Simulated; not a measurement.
# Lu2Ni4, r2SCAN: a self-consistent calculation at fixed positions

Program: an electronic-structure code (development build), plane waves with its own PAW datasets. The cell is a slab in vacuum. It was generated, and needn't be a real material.

## Input

Lengths are in Å, energies in eV and positions fractional. Keys for the starting density, mixing and convergence are left out.

```yaml
crystal:
  lattice:
    - [5.016198, 0.0, 0.0]
    - [-0.072154, 7.092702, 0.0]
    - [0.0, 0.0, 18.90329431]
  atoms:
    - { symbol: Lu, position: [0.114919, 0.148653, 0.44965707] }
    - { symbol: Lu, position: [0.62729, 0.341987, 0.47359072] }
    - { symbol: Ni, position: [0.386297, 0.716672, 0.4705422] }
    - { symbol: Ni, position: [0.846989, 0.808906, 0.4664051] }
    - { symbol: Ni, position: [0.644508, 0.997989, 0.55034293] }
    - { symbol: Ni, position: [0.163615, 0.493289, 0.53892982] }
kpoints:
  mp_grid: { grid: [4, 3, 1], shift: [0.0, 0.5, 0.0] }
magnetization:
  spin_polarized: false
scf:
  occupations: { method: fermi_dirac }
  lower_state_search: "off"
hamiltonian:
  pseudopotentials: { kind: paw }
  xc: r2scan
efield:
  axis: 3
  dipole_correction: true
basis:
  ecutwfc: 500
```

## Result

- Free energy: -52858.4687 eV per cell, -8809.7448 eV per atom (its zero depends on the PAW datasets)
- Energy extrapolated to zero smearing: -52858.2997 eV per cell
- Valence electrons: 122
- k-points at the start of the run: 7
- Spin: not polarised

Electrons near each atom are the smooth valence density's integral over a sphere (radii in Å: Lu 1.40, Ni 1.38). The spheres may overlap, only waves up to 11 Å⁻¹ are summed, and the values aren't ionic charges.

| Atom | Electrons |
|---|---|
| Lu 1 | 22.81 |
| Lu 2 | 22.83 |
| Ni 3 | 17.30 |
| Ni 4 | 17.32 |
| Ni 5 | 17.19 |
| Ni 6 | 17.25 |

Long-wave Fourier components of the smooth valence density, as its integral over the cell times exp(-iG·r), in electrons:

| h k l | d, Å | Re | Im |
|---|---|---|---|
| 0 0 1 | 18.903 | -117 | -8.89 |
| 0 0 2 | 9.452 | 103 | 16.7 |
| 0 1 0 | 7.093 | 3.74 | -5.48 |
| 0 1 1 | 6.641 | -5.06 | 3.22 |
| 0 1 -1 | 6.641 | -0.57 | 6.41 |
| 0 0 3 | 6.301 | -83.1 | -22.8 |
| 0 1 2 | 5.673 | 4.15 | -0.01 |
| 0 1 -2 | 5.673 | -3.67 | -5.98 |
| 1 0 0 | 5.016 | -3.46 | 2.79 |
| 1 0 1 | 4.848 | 2.21 | -6.06 |
| 1 0 -1 | 4.848 | 5.29 | 0.25 |
| 0 0 4 | 4.726 | 59.3 | 27.1 |
| 0 1 3 | 4.711 | -1.17 | -3.52 |
| 0 1 -3 | 4.711 | 8.05 | 4.49 |

This state isn't known to be the ground state.
